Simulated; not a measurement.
# Bi2Zn2, r2SCAN: a self-consistent calculation at fixed positions

Program: an electronic-structure code (development build), plane waves with its own PAW datasets. The cell is strained, with displaced atoms. It was generated, and needn't be a real material.

## Input

Lengths are in Å, energies in eV and positions fractional. Keys for the starting density, mixing and convergence are left out.

```yaml
crystal:
  lattice:
    - [2.248746, 3.850293, 0.005731]
    - [-2.232384, 3.840847, 0.014544]
    - [-0.014207, 0.018871, 7.200796]
  atoms:
    - { symbol: Bi, position: [0.335839, 0.239054, 0.391809] }
    - { symbol: Bi, position: [0.665459, 0.734264, 0.894142] }
    - { symbol: Zn, position: [0.335581, 0.285159, 0.013467] }
    - { symbol: Zn, position: [0.627512, 0.662804, 0.501603] }
kpoints:
  mp_grid: { grid: [5, 5, 3], shift: [0.0, 0.0, 0.5] }
magnetization:
  spin_polarized: false
scf:
  occupations: { method: fermi_dirac }
  lower_state_search: "off"
hamiltonian:
  pseudopotentials: { kind: paw }
  xc: r2scan
basis:
  ecutwfc: 500
```

## Result

- Free energy: -31471.4041 eV per cell, -7867.8510 eV per atom (its zero depends on the PAW datasets)
- Energy extrapolated to zero smearing: -31471.3620 eV per cell
- Valence electrons: 54
- k-points at the start of the run: 38
- Spin: not polarised

Electrons near each atom are the smooth valence density's integral over a sphere (radii in Å: Bi 1.40, Zn 1.40). The spheres may overlap, only waves up to 11 Å⁻¹ are summed, and the values aren't ionic charges.

| Atom | Electrons |
|---|---|
| Bi 1 | 12.94 |
| Bi 2 | 12.94 |
| Zn 3 | 11.38 |
| Zn 4 | 11.31 |

Long-wave Fourier components of the smooth valence density, as its integral over the cell times exp(-iG·r), in electrons:

| h k l | d, Å | Re | Im |
|---|---|---|---|
| 0 0 1 | 7.201 | 0.08 | -0.98 |
| 1 0 0 | 3.879 | -21.6 | -1.31 |
| 0 1 0 | 3.865 | -7.29 | -1.19 |
| 1 1 0 | 3.845 | -26.0 | -3.99 |
| 0 0 2 | 3.600 | 22.5 | 16.6 |
| 1 0 -1 | 3.416 | 12.0 | -2.50 |
| 1 0 1 | 3.414 | -8.63 | -1.66 |
| 0 1 1 | 3.414 | -10.4 | -3.28 |
| 1 1 1 | 3.400 | 2.67 | 8.61 |
| 0 1 -1 | 3.397 | 13.4 | -1.67 |
| 1 1 -1 | 3.385 | -10.1 | 6.46 |
| 0 1 2 | 2.642 | -6.79 | -0.50 |
| 1 0 -2 | 2.640 | -9.94 | 5.16 |
| 1 0 2 | 2.638 | -11.9 | -6.80 |

This state isn't known to be the ground state.
